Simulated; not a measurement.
# Cu2LiGeS4, r2SCAN: a self-consistent calculation at fixed positions

Program: an electronic-structure code (development build), plane waves with its own PAW datasets. The cell is a known structure type with other elements put in, then strained and with its atoms displaced. It was generated, and needn't be a real material.

## Input

Lengths are in Å, energies in eV and positions fractional. Keys for the starting density, mixing and convergence are left out.

```yaml
crystal:
  lattice:
    - [0.04993, 5.518378, -0.120381]
    - [5.258676, 0.04993, 0.159368]
    - [2.495211, 2.904327, -5.254962]
  atoms:
    - { symbol: Cu, position: [0.006973, 0.021453, 0.985126] }
    - { symbol: Cu, position: [0.766264, 0.250166, 0.516422] }
    - { symbol: Li, position: [0.23195, 0.741223, 0.492223] }
    - { symbol: Ge, position: [0.503614, 0.491464, 0.993842] }
    - { symbol: S, position: [0.355326, 0.882535, 0.737502] }
    - { symbol: S, position: [0.114654, 0.087273, 0.266928] }
    - { symbol: S, position: [0.877037, 0.385888, 0.750299] }
    - { symbol: S, position: [0.622437, 0.630169, 0.268154] }
kpoints:
  mp_grid: { grid: [4, 4, 4], shift: [0.5, 0.5, 0.0] }
magnetization:
  spin_polarized: false
scf:
  occupations: { method: fermi_dirac }
  lower_state_search: "off"
hamiltonian:
  pseudopotentials: { kind: paw }
  xc: r2scan
basis:
  ecutwfc: 500
```

## Result

- Free energy: -21397.4227 eV per cell, -2674.6778 eV per atom (its zero depends on the PAW datasets)
- Energy extrapolated to zero smearing: -21397.3463 eV per cell
- Valence electrons: 79
- k-points at the start of the run: 32
- Spin: not polarised

Electrons near each atom are the smooth valence density's integral over a sphere (radii in Å: Cu 1.40, Li 1.40, Ge 1.40, S 1.32). The spheres may overlap, only waves up to 11 Å⁻¹ are summed, and the values aren't ionic charges.

| Atom | Electrons |
|---|---|
| Cu 1 | 18.74 |
| Cu 2 | 18.65 |
| Li 3 | 3.53 |
| Ge 4 | 12.90 |
| S 5 | 5.34 |
| S 6 | 5.38 |
| S 7 | 5.56 |
| S 8 | 5.30 |

Long-wave Fourier components of the smooth valence density, as its integral over the cell times exp(-iG·r), in electrons:

| h k l | d, Å | Re | Im |
|---|---|---|---|
| 0 0 1 | 5.263 | 8.18 | 3.71 |
| 1 0 1 | 4.978 | 2.18 | -13.1 |
| 0 1 0 | 4.817 | 5.64 | -16.4 |
| 1 0 0 | 4.795 | 7.77 | 13.7 |
| 0 1 1 | 4.588 | 7.76 | 11.5 |
| 1 1 1 | 3.842 | 8.79 | 2.23 |
| 1 -1 0 | 3.764 | 8.39 | 0.86 |
| 1 -1 1 | 3.176 | 40.9 | -11.8 |
| 1 1 0 | 3.123 | 41.7 | -14.6 |
| 1 1 2 | 3.084 | 40.3 | 8.01 |
| 1 0 2 | 3.023 | 9.01 | 13.9 |
| 0 1 -1 | 3.003 | 2.49 | 9.43 |
| 1 -1 -1 | 2.959 | 39.5 | 9.04 |
| 1 0 -1 | 2.901 | 4.67 | -13.9 |

This state isn't known to be the ground state.
